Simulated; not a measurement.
# Sn2As2, a composed functional: a self-consistent calculation at fixed positions

Program: an electronic-structure code (development build), plane waves with its own PAW datasets. The cell is strained, with displaced atoms. It was generated, and needn't be a real material.

## Input

Lengths are in Å, energies in eV and positions fractional. Keys for the starting density, mixing and convergence are left out.

```yaml
crystal:
  lattice:
    - [-2.919292, -0.009181, 2.919055]
    - [2.876489, 0.006103, 2.876252]
    - [0.015284, 5.784058, -0.003078]
  atoms:
    - { symbol: Sn, position: [0.97519, 0.964454, 0.971419] }
    - { symbol: Sn, position: [0.44824, 0.495747, 0.506099] }
    - { symbol: As, position: [0.013423, 0.950762, 0.520032] }
    - { symbol: As, position: [0.496084, 0.511845, 0.964388] }
kpoints:
  mp_grid: { grid: [3, 3, 2], shift: [0, 0, 0] }
magnetization:
  spin_polarized: false
scf:
  occupations: { method: fermi_dirac }
hamiltonian:
  pseudopotentials: { kind: paw }
  xc: { preset: r2scan0, exx: 0.302 }
basis:
  ecutwfc: 500
```

## Result

The hybrid ran on the mesh above. Its free energy and density were then corrected to a 4×5×3 mesh, by adding the change that an r2SCAN run showed between the two meshes.

- Free energy: -21803.7082 eV per cell, -5450.9271 eV per atom (its zero depends on the PAW datasets)
- Valence electrons: 58
- k-points at the start of the run: 10
- Spin: not polarised

Electrons near each atom are the smooth valence density's integral over a sphere (radii in Å: Sn 1.40, As 1.40). The spheres may overlap, only waves up to 11 Å⁻¹ are summed, and the values aren't ionic charges.

| Atom | Electrons |
|---|---|
| Sn 1 | 12.17 |
| Sn 2 | 12.18 |
| As 3 | 14.12 |
| As 4 | 14.07 |

Long-wave Fourier components of the smooth valence density, as its integral over the cell times exp(-iG·r), in electrons:

| h k l | d, Å | Re | Im |
|---|---|---|---|
| 0 0 1 | 5.784 | -0.41 | 7.13 |
| 1 0 0 | 4.128 | 0.37 | -2.96 |
| 0 1 0 | 4.068 | -0.76 | 6.43 |
| 1 0 -1 | 3.367 | -4.23 | 4.64 |
| 1 0 1 | 3.353 | -4.12 | 5.02 |
| 0 1 1 | 3.332 | -4.29 | -0.21 |
| 0 1 -1 | 3.323 | -2.36 | -0.41 |
| 1 -1 0 | 2.898 | 34.2 | -1.04 |
| 1 1 0 | 2.897 | 34.1 | 7.31 |
| 0 0 2 | 2.892 | 33.5 | 3.95 |
| 1 -1 -1 | 2.596 | 0.42 | -2.84 |
| 1 1 -1 | 2.592 | 0.59 | -6.90 |
| 1 1 1 | 2.590 | -0.85 | 2.27 |
| 1 -1 1 | 2.585 | 0.92 | 6.39 |

This state isn't known to be the ground state.
